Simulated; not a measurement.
# H2Cu2Zr2, PBE: a self-consistent calculation at fixed positions

Program: an electronic-structure code (development build), plane waves with its own PAW datasets. The cell is a known structure type with other elements put in, at an estimated volume. It was generated, and needn't be a real material.

## Input

Lengths are in Å, energies in eV and positions fractional. Keys for the starting density, mixing and convergence are left out.

```yaml
crystal:
  lattice:
    - [3.431677, 0.0, 0.0]
    - [1.715838, -5.255551, 0.0]
    - [0.0, 0.0, -4.141046]
  atoms:
    - { symbol: H, position: [0.2152, 0.5696, 0.75] }
    - { symbol: H, position: [0.7848, 0.4304, 0.25] }
    - { symbol: Cu, position: [0.571, 0.858, 0.75] }
    - { symbol: Cu, position: [0.429, 0.142, 0.25] }
    - { symbol: Zr, position: [0.86, 0.28, 0.75] }
    - { symbol: Zr, position: [0.14, 0.72, 0.25] }
kpoints:
  mp_grid: { grid: [6, 4, 4], shift: [0.5, 0.5, 0.5] }
magnetization:
  spin_polarized: true
  magnetic_field: 3.13
scf:
  occupations: { method: fermi_dirac }
hamiltonian:
  pseudopotentials: { kind: paw }
  xc: pbe
basis:
  ecutwfc: 420
```

## Result

- Free energy: -21651.4294 eV per cell, -3608.5716 eV per atom (its zero depends on the PAW datasets)
- Energy extrapolated to zero smearing: -21651.3716 eV per cell
- Valence electrons: 64
- k-points at the start of the run: 24
- Spin: collinear, with every site's spin moment under 0.01 μB

Electrons near each atom are the smooth valence density's integral over a sphere (radii in Å: H 0.66, Cu 1.40, Zr 1.40). The spheres may overlap, only waves up to 11 Å⁻¹ are summed, and the values aren't ionic charges.

| Atom | Electrons |
|---|---|
| H 1 | 0.65 |
| H 2 | 0.65 |
| Cu 3 | 18.79 |
| Cu 4 | 18.79 |
| Zr 5 | 9.98 |
| Zr 6 | 9.98 |

Long-wave Fourier components of the smooth valence density, as its integral over the cell times exp(-iG·r), in electrons:

| h k l | d, Å | Re | Im |
|---|---|---|---|
| 0 1 0 | 5.256 | 16.7 | 0.00 |
| 1 1 0 | 3.262 | -18.7 | 0.00 |
| 1 0 0 | 3.262 | -18.7 | 0.00 |
| 0 1 1 | 3.253 | -11.4 | 0.00 |
| 0 1 -1 | 3.253 | 11.4 | 0.00 |
| 0 2 0 | 2.628 | -14.2 | 0.00 |
| 1 0 1 | 2.563 | -17.8 | 0.00 |
| 1 0 -1 | 2.563 | 17.8 | 0.00 |
| 1 1 1 | 2.563 | 17.8 | 0.00 |
| 1 1 -1 | 2.563 | -17.8 | 0.00 |
| 1 2 0 | 2.452 | -14.5 | 0.00 |
| 1 -1 0 | 2.452 | -14.5 | 0.00 |
| 0 2 1 | 2.219 | -26.0 | 0.00 |
| 0 2 -1 | 2.219 | 26.0 | 0.00 |

This state isn't known to be the ground state.
